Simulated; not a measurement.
# K4N4C4S4, r2SCAN: a self-consistent calculation at fixed positions

Program: an electronic-structure code (development build), plane waves with its own PAW datasets. The cell is strained, with displaced atoms. It was generated, and needn't be a real material.

## Input

Lengths are in Å, energies in eV and positions fractional. Keys for the starting density, mixing and convergence are left out.

```yaml
crystal:
  lattice:
    - [6.622403, 0.085586, -0.010047]
    - [0.097408, 7.658853, 0.010753]
    - [-0.010009, 0.009412, 6.707138]
  atoms:
    - { symbol: K, position: [0.214732, 0.991545, 0.741032] }
    - { symbol: K, position: [0.785552, 0.492433, 0.245826] }
    - { symbol: K, position: [0.789724, 0.993794, 0.244237] }
    - { symbol: K, position: [0.208057, 0.495558, 0.751893] }
    - { symbol: "N", position: [0.083407, 0.250948, 0.400479] }
    - { symbol: "N", position: [0.915981, 0.245931, 0.904239] }
    - { symbol: "N", position: [0.081637, 0.746863, 0.099078] }
    - { symbol: "N", position: [0.928891, 0.74277, 0.608494] }
    - { symbol: C, position: [0.20464, 0.247331, 0.287886] }
    - { symbol: C, position: [0.795764, 0.255264, 0.779223] }
    - { symbol: C, position: [0.202577, 0.750979, 0.233051] }
    - { symbol: C, position: [0.794236, 0.744409, 0.715438] }
    - { symbol: S, position: [0.388462, 0.252329, 0.093513] }
    - { symbol: S, position: [0.615888, 0.247153, 0.595035] }
    - { symbol: S, position: [0.39204, 0.753418, 0.409687] }
    - { symbol: S, position: [0.607825, 0.739591, 0.911638] }
kpoints:
  mp_grid: { grid: [3, 3, 3], shift: [0.0, 0.5, 0.0] }
magnetization:
  spin_polarized: false
scf:
  occupations: { method: methfessel_paxton, width: 0.166 }
  lower_state_search: "off"
hamiltonian:
  pseudopotentials: { kind: paw }
  xc: r2scan
basis:
  ecutwfc: 500
```

## Result

- Free energy: -12345.8828 eV per cell, -771.6177 eV per atom (its zero depends on the PAW datasets)
- Energy extrapolated to zero smearing: -12345.8828 eV per cell
- Valence electrons: 96
- k-points at the start of the run: 14
- Spin: not polarised

Electrons near each atom are the smooth valence density's integral over a sphere (radii in Å: K 1.40, N 1.02, C 1.06, S 1.32). The spheres may overlap, only waves up to 11 Å⁻¹ are summed, and the values aren't ionic charges.

| Atom | Electrons |
|---|---|
| K 1 | 7.82 |
| K 2 | 7.82 |
| K 3 | 7.82 |
| K 4 | 7.82 |
| N 5 | 5.50 |
| N 6 | 5.36 |
| N 7 | 5.24 |
| N 8 | 5.39 |
| C 9 | 4.93 |
| C 10 | 4.80 |
| C 11 | 4.61 |
| C 12 | 4.73 |
| S 13 | 5.43 |
| S 14 | 5.53 |
| S 15 | 5.52 |
| S 16 | 5.39 |

Long-wave Fourier components of the smooth valence density, as its integral over the cell times exp(-iG·r), in electrons:

| h k l | d, Å | Re | Im |
|---|---|---|---|
| 0 1 0 | 7.657 | -0.61 | 0.09 |
| 0 0 1 | 6.707 | -0.07 | 0.10 |
| 1 0 0 | 6.621 | 11.9 | -0.13 |
| 1 1 0 | 5.073 | 0.42 | -0.48 |
| 0 1 1 | 5.052 | -1.02 | -0.50 |
| 0 1 -1 | 5.038 | -0.29 | 0.33 |
| 1 -1 0 | 4.946 | -0.80 | -0.52 |
| 1 0 -1 | 4.719 | -3.97 | 0.99 |
| 1 0 1 | 4.705 | 3.71 | 1.50 |
| 1 1 -1 | 4.047 | 0.28 | 0.51 |
| 1 1 1 | 4.045 | 0.20 | 0.54 |
| 1 -1 -1 | 3.989 | -0.05 | 1.31 |
| 1 -1 1 | 3.973 | 0.91 | -0.31 |
| 0 2 0 | 3.829 | -17.0 | 0.95 |

This state isn't known to be the ground state.
